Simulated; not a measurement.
# Cs2I2Cu2Cl2, PBE with spin-orbit coupling: a self-consistent calculation at fixed positions

Program: an electronic-structure code (development build), plane waves with its own PAW datasets. The cell is a known structure type with other elements put in, at an estimated volume. It was generated, and needn't be a real material.

## Input

Lengths are in Å, energies in eV and positions fractional. Keys for the starting density, mixing and convergence are left out.

```yaml
crystal:
  lattice:
    - [4.78817491, 0.0, 0.0]
    - [2.39408695, -7.76101064, 0.0]
    - [0.0, 0.0, -7.57038915]
  atoms:
    - { symbol: Cs, position: [0.39647, 0.20706, 0.25] }
    - { symbol: Cs, position: [0.60353, 0.79294, 0.75] }
    - { symbol: I, position: [0.29755, 0.4049, 0.75] }
    - { symbol: I, position: [0.70245, 0.5951, 0.25] }
    - { symbol: Cu, position: [0.88317, 0.23366, 0.75], spin: 1, spin_axis: [0.0, 0.0, -1.0] }
    - { symbol: Cu, position: [0.11683, 0.76634, 0.25], spin: 1, spin_axis: [0.0, 0.0, -1.0] }
    - { symbol: Cl, position: [0.0, 0.0, 0.5] }
    - { symbol: Cl, position: [0.0, 0.0, 0.0] }
kpoints:
  mp_grid: { grid: [4, 3, 3], shift: [0.0, 0.5, 0.0] }
magnetization:
  noncollinear: true
  spin_orbit: true
scf:
  occupations: { method: fermi_dirac, width: 0.0149 }
hamiltonian:
  pseudopotentials: { kind: paw_fr }
  xc: pbe
basis:
  ecutwfc: 420
```

## Result

- Free energy: -41799.9749 eV per cell, -5224.9969 eV per atom (its zero depends on the PAW datasets)
- Energy extrapolated to zero smearing: -41799.9749 eV per cell
- Valence electrons: 104
- k-points at the start of the run: 14
- Spin: spinor wavefunctions, with every site's spin moment under 0.01 μB

Electrons near each atom are the smooth valence density's integral over a sphere (radii in Å: Cs 1.40, I 1.40, Cu 1.40, Cl 1.28). The spheres may overlap, only waves up to 11 Å⁻¹ are summed, and the values aren't ionic charges.

| Atom | Electrons |
|---|---|
| Cs 1 | 6.70 |
| Cs 2 | 6.70 |
| I 3 | 15.10 |
| I 4 | 15.10 |
| Cu 5 | 18.14 |
| Cu 6 | 18.14 |
| Cl 7 | 6.20 |
| Cl 8 | 6.20 |

Long-wave Fourier components of the smooth valence density, as its integral over the cell times exp(-iG·r), in electrons:

| h k l | d, Å | Re | Im |
|---|---|---|---|
| 0 1 0 | 7.761 | -5.31 | 0.00 |
| 0 1 1 | 5.419 | 38.6 | 0.00 |
| 0 1 -1 | 5.419 | -38.6 | 0.00 |
| 1 1 0 | 4.575 | 19.0 | 0.00 |
| 1 0 0 | 4.575 | 19.0 | 0.00 |
| 1 1 1 | 3.916 | 3.53 | 0.00 |
| 1 1 -1 | 3.916 | -3.53 | 0.00 |
| 1 0 1 | 3.916 | -3.53 | 0.00 |
| 1 0 -1 | 3.916 | 3.53 | 0.00 |
| 0 2 0 | 3.881 | -20.7 | 0.00 |
| 0 0 2 | 3.785 | -55.2 | 0.00 |
| 1 2 0 | 3.514 | 11.1 | 0.00 |
| 1 -1 0 | 3.514 | 11.1 | 0.00 |
| 0 2 1 | 3.453 | -18.8 | 0.00 |

This state isn't known to be the ground state.
